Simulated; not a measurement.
# Cs2TeBr6, r2SCAN: a self-consistent calculation at fixed positions

Program: an electronic-structure code (development build), plane waves with its own PAW datasets. The cell is disordered. It was generated, and needn't be a real material.

## Input

Lengths are in Å, energies in eV and positions fractional. Keys for the starting density, mixing and convergence are left out.

```yaml
crystal:
  lattice:
    - [8.375573, 0.065988, -0.136982]
    - [1.992542, 6.893817, -0.582072]
    - [0.974513, -1.232369, 6.132227]
  atoms:
    - { symbol: Cs, position: [0.716285, 0.644189, 0.040159] }
    - { symbol: Cs, position: [0.213993, 0.700629, 0.8968] }
    - { symbol: Te, position: [0.973534, 0.163082, 0.608206] }
    - { symbol: Br, position: [0.320505, 0.88948, 0.430192] }
    - { symbol: Br, position: [0.59797, 0.248614, 0.664747] }
    - { symbol: Br, position: [0.847153, 0.162392, 0.187047] }
    - { symbol: Br, position: [0.95458, 0.743799, 0.474333] }
    - { symbol: Br, position: [0.477649, 0.328529, 0.275371] }
    - { symbol: Br, position: [0.301436, 0.161994, 0.84718] }
kpoints:
  mp_grid: { grid: [3, 3, 3], shift: [0.5, 0.0, 0.5] }
magnetization:
  spin_polarized: false
scf:
  occupations: { method: fermi_dirac }
  lower_state_search: "off"
hamiltonian:
  pseudopotentials: { kind: paw }
  xc: r2scan
basis:
  ecutwfc: 500
```

## Result

- Free energy: -35129.2875 eV per cell, -3903.2542 eV per atom (its zero depends on the PAW datasets)
- Energy extrapolated to zero smearing: -35129.1631 eV per cell
- Valence electrons: 76
- k-points at the start of the run: 14
- Spin: not polarised

Electrons near each atom are the smooth valence density's integral over a sphere (radii in Å: Cs 1.40, Te 1.40, Br 1.40). The spheres may overlap, only waves up to 11 Å⁻¹ are summed, and the values aren't ionic charges.

| Atom | Electrons |
|---|---|
| Cs 1 | 6.67 |
| Cs 2 | 6.68 |
| Te 3 | 13.72 |
| Br 4 | 6.02 |
| Br 5 | 5.96 |
| Br 6 | 5.98 |
| Br 7 | 6.01 |
| Br 8 | 5.93 |
| Br 9 | 5.97 |

Long-wave Fourier components of the smooth valence density, as the integral over the cell of the density times exp(-iG·r), in electrons:

| h k l | d, Å | Re | Im |
|---|---|---|---|
| 1 0 0 | 7.842 | 8.06 | 0.36 |
| 0 1 0 | 6.634 | 8.63 | -11.4 |
| 1 1 0 | 6.153 | 15.3 | -3.59 |
| 0 0 1 | 6.029 | -8.15 | 6.04 |
| 1 0 1 | 5.367 | -3.27 | 6.17 |
| 0 1 -1 | 5.236 | -16.9 | 3.69 |
| 1 1 -1 | 4.507 | -11.3 | 0.69 |
| 1 -1 0 | 4.404 | 2.02 | -4.04 |
| 1 0 -1 | 4.351 | -14.5 | -6.64 |
| 1 -1 1 | 4.216 | -1.39 | -2.82 |
| 1 1 1 | 4.130 | -3.84 | 2.59 |
| 2 1 0 | 3.996 | 7.53 | -6.46 |
| 0 1 1 | 3.953 | -2.95 | 10.9 |
| 2 0 0 | 3.921 | 3.81 | 9.00 |

This state isn't known to be the ground state.
